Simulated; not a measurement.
# Fe2Ti2O6, PBE +U: a self-consistent calculation at fixed positions

Program: an electronic-structure code (development build), plane waves with its own PAW datasets. The cell matches entry 9000908 of the Crystallography Open Database, at 1.007 times its volume per atom.

## Input

Lengths are in Å, energies in eV and positions fractional. Keys for the starting density, mixing and convergence are left out.

```yaml
crystal:
  lattice:
    - [2.56503279, 1.4809253, 4.72980981]
    - [-2.56503279, 1.4809253, 4.72980981]
    - [0.0, -2.96184059, 4.72980981]
  atoms:
    - { symbol: Fe, position: [0.3565, 0.3565, 0.3565], spin: 4.0 }
    - { symbol: Fe, position: [0.6435, 0.6435, 0.6435], spin: -4.0 }
    - { symbol: Ti, position: [0.14696, 0.14696, 0.14696], spin: 1.0 }
    - { symbol: Ti, position: [0.85304, 0.85304, 0.85304], spin: -1.0 }
    - { symbol: O, position: [0.56343, 0.95053, 0.22041], spin: 0.0 }
    - { symbol: O, position: [0.22041, 0.56343, 0.95053], spin: 0.0 }
    - { symbol: O, position: [0.95053, 0.22041, 0.56343], spin: 0.0 }
    - { symbol: O, position: [0.43657, 0.04947, 0.77959], spin: 0.0 }
    - { symbol: O, position: [0.77959, 0.43657, 0.04947], spin: 0.0 }
    - { symbol: O, position: [0.04947, 0.77959, 0.43657], spin: 0.0 }
kpoints:
  mp_grid: { grid: [4, 4, 4], shift: [0.0, 0.0, 0.0] }
magnetization:
  spin_polarized: true
scf:
  occupations: { method: gaussian, width: 0.1655 }
hamiltonian:
  pseudopotentials: { kind: paw }
  xc: pbe
  hubbard:
    projectors: atomic
    sites:
      - { species: Fe, l: d, u: 5.4, j: 0.78 }
      - { species: Ti, l: d, u: 4.94, j: 0.68 }
basis:
  ecutwfc: 420
```

## Result

- Free energy: -17359.6706 eV per cell, -1735.9671 eV per atom (its zero depends on the PAW datasets)
- Energy extrapolated to zero smearing: -17359.6706 eV per cell
- Valence electrons: 92
- k-points at the start of the run: 36 (the crystal's symmetry wasn't imposed)
- Spin: collinear
- Total spin moment of the cell: about 0.0 μB

Electrons near each atom are the smooth valence density's integral over a sphere (radii in Å: Fe 1.40, Ti 1.40, O 0.95). The spheres may overlap, only waves up to 11 Å⁻¹ are summed, and the values aren't ionic charges. The spin moments are the program's own, from other spheres that don't overlap.

| Atom | Electrons | Spin moment, μB |
|---|---|---|
| Fe 1 | 15.30 | 3.41 |
| Fe 2 | 15.30 | -3.41 |
| Ti 3 | 11.90 | -0.01 |
| Ti 4 | 11.90 | 0.01 |
| O 5 | 5.76 | 0.00 |
| O 6 | 5.76 | 0.01 |
| O 7 | 5.76 | -0.01 |
| O 8 | 5.76 | 0.00 |
| O 9 | 5.76 | 0.00 |
| O 10 | 5.76 | 0.00 |

Long-wave Fourier components of the smooth valence density, as its integral over the cell times exp(-iG·r), in electrons:

| h k l | d, Å | Re | Im |
|---|---|---|---|
| 1 1 1 | 4.730 | 4.01 | 0.00 |
| 0 1 0 | 4.240 | -3.30 | 0.03 |
| 1 0 0 | 4.240 | -3.28 | 0.01 |
| 0 0 1 | 4.240 | -3.30 | -0.03 |
| 1 1 0 | 3.765 | -13.4 | -0.01 |
| 0 1 1 | 3.765 | -13.4 | -0.05 |
| 1 0 1 | 3.765 | -13.4 | 0.05 |
| 1 2 1 | 2.772 | -28.5 | 0.04 |
| 2 1 1 | 2.772 | -28.4 | -0.01 |
| 1 1 2 | 2.772 | -28.5 | -0.04 |
| 1 -1 0 | 2.565 | 21.5 | 0.01 |
| 0 1 -1 | 2.565 | 21.5 | -0.01 |
| 1 0 -1 | 2.565 | 21.5 | 0.00 |
| 2 2 1 | 2.392 | 1.66 | -0.02 |

This state isn't known to be the ground state.
